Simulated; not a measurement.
# Yb2Se2, r2SCAN +U: a self-consistent calculation at fixed positions

Program: an electronic-structure code (development build), plane waves with its own PAW datasets. The cell is strained, with displaced atoms. It was generated, and needn't be a real material.

## Input

Lengths are in Å, energies in eV and positions fractional. Keys for the starting density, mixing and convergence are left out.

```yaml
crystal:
  lattice:
    - [-2.992752, -0.078512, 2.942636]
    - [2.942426, -0.08137, 2.89231]
    - [-0.002858, 5.730407, -0.159883]
  atoms:
    - { symbol: Yb, position: [0.025181, 0.993925, 0.013748] }
    - { symbol: Yb, position: [0.497353, 0.467531, 0.519639] }
    - { symbol: Se, position: [0.008823, 0.922588, 0.485558] }
    - { symbol: Se, position: [0.583381, 0.487033, 0.013647] }
kpoints:
  mp_grid: { grid: [4, 5, 3], shift: [0.5, 0.5, 0.5] }
magnetization:
  spin_polarized: true
scf:
  occupations: { method: fermi_dirac }
hamiltonian:
  pseudopotentials: { kind: paw }
  xc: r2scan
  hubbard:
    projectors: all-electron-ortho-atomic
    sites: [{ species: Yb, l: f, u_eff: 4.14 }]
    double_counting: amf
basis:
  ecutwfc: 500
```

## Result

- Free energy: -38576.5914 eV per cell, -9644.1478 eV per atom (its zero depends on the PAW datasets)
- Energy extrapolated to zero smearing: -38576.5536 eV per cell
- Valence electrons: 80
- k-points at the start of the run: 30
- Spin: collinear, with every site's spin moment under 0.01 μB

Electrons near each atom are the smooth valence density's integral over a sphere (radii in Å: Yb 1.40, Se 1.40). The spheres may overlap, only waves up to 11 Å⁻¹ are summed, and the values aren't ionic charges.

| Atom | Electrons |
|---|---|
| Yb 1 | 22.11 |
| Yb 2 | 22.07 |
| Se 3 | 15.24 |
| Se 4 | 15.24 |

Long-wave Fourier components of the smooth valence density, as its integral over the cell times exp(-iG·r), in electrons:

| h k l | d, Å | Re | Im |
|---|---|---|---|
| 0 0 1 | 5.724 | 0.09 | -1.74 |
| 1 0 0 | 4.194 | 1.50 | 2.46 |
| 0 1 0 | 4.123 | -1.08 | 1.86 |
| 1 0 -1 | 3.447 | 12.7 | 8.05 |
| 0 1 -1 | 3.411 | 11.6 | 1.33 |
| 1 0 1 | 3.322 | 13.0 | 0.21 |
| 0 1 1 | 3.283 | 13.3 | -5.75 |
| 1 -1 0 | 2.967 | 50.5 | -18.1 |
| 1 1 0 | 2.914 | 51.4 | 1.49 |
| 0 0 2 | 2.862 | 52.2 | -6.56 |
| 1 1 -1 | 2.657 | 0.82 | -12.5 |
| 1 -1 1 | 2.636 | -1.16 | -1.60 |
| 1 -1 -1 | 2.632 | 0.54 | 0.24 |
| 1 1 1 | 2.541 | -0.28 | -14.2 |

This state isn't known to be the ground state.
